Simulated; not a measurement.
# CsHgCl3, a composed functional +U: a self-consistent calculation at fixed positions

Program: an electronic-structure code (development build), plane waves with its own PAW datasets. The cell matches entry 1010121 of the Crystallography Open Database, at 0.978 times its volume per atom.

## Input

Lengths are in Å, energies in eV and positions fractional. Keys for the starting density, mixing and convergence are left out.

```yaml
crystal:
  lattice:
    - [5.399544, 0.0, 0.0]
    - [0.0, 5.399544, 0.0]
    - [0.0, 0.0, 5.399544]
  atoms:
    - { symbol: Cs, position: [0.0, 0.0, 0.0] }
    - { symbol: Hg, position: [0.5, 0.5, 0.5] }
    - { symbol: Cl, position: [0.0, 0.5, 0.5] }
    - { symbol: Cl, position: [0.5, 0.0, 0.5] }
    - { symbol: Cl, position: [0.5, 0.5, 0.0] }
kpoints:
  mp_grid: { grid: [4, 4, 4], shift: [0.5, 0.5, 0.5] }
magnetization:
  spin_polarized: false
scf:
  occupations: { method: fermi_dirac }
  lower_state_search: "off"
hamiltonian:
  pseudopotentials: { kind: paw }
  xc:
    exchange: { pbe: { weight: 1.0, kappa: 0.516, mu: 0.1037 } }
    correlation: lda
  hubbard:
    projectors: all-electron-ortho-atomic
    sites: [{ species: Hg, l: d, u_eff: 4.08 }]
basis:
  ecutwfc: 420
```

## Result

- Free energy: -22540.5554 eV per cell, -4508.1111 eV per atom (its zero depends on the PAW datasets)
- Energy extrapolated to zero smearing: -22540.5538 eV per cell
- Valence electrons: 50
- k-points at the start of the run: 4
- Spin: not polarised

Electrons near each atom are the smooth valence density's integral over a sphere (radii in Å: Cs 1.40, Hg 1.40, Cl 1.28). The spheres may overlap, only waves up to 11 Å⁻¹ are summed, and the values aren't ionic charges.

| Atom | Electrons |
|---|---|
| Cs 1 | 6.67 |
| Hg 2 | 18.39 |
| Cl 3 | 6.17 |
| Cl 4 | 6.17 |
| Cl 5 | 6.17 |

Eigenvalues of the Hubbard occupation matrices (for one spin):

- Hg 2 5d: 0.99 0.99 1.00 1.00 1.00

Long-wave Fourier components of the smooth valence density, as its integral over the cell times exp(-iG·r), in electrons:

| h k l | d, Å | Re | Im |
|---|---|---|---|
| 0 0 1 | 5.399 | -16.5 | 0.00 |
| 0 1 0 | 5.399 | -16.5 | 0.00 |
| 1 0 0 | 5.399 | -16.5 | 0.00 |
| 0 1 1 | 3.818 | 14.4 | 0.00 |
| 0 1 -1 | 3.818 | 14.4 | 0.00 |
| 1 0 1 | 3.818 | 14.4 | 0.00 |
| 1 0 -1 | 3.818 | 14.4 | 0.00 |
| 1 1 0 | 3.818 | 14.4 | 0.00 |
| 1 -1 0 | 3.818 | 14.4 | 0.00 |
| 1 1 1 | 3.117 | 1.51 | 0.00 |
| 1 1 -1 | 3.117 | 1.51 | 0.00 |
| 1 -1 1 | 3.117 | 1.51 | 0.00 |
| 1 -1 -1 | 3.117 | 1.51 | 0.00 |
| 0 0 2 | 2.700 | 22.6 | 0.00 |

This state isn't known to be the ground state.
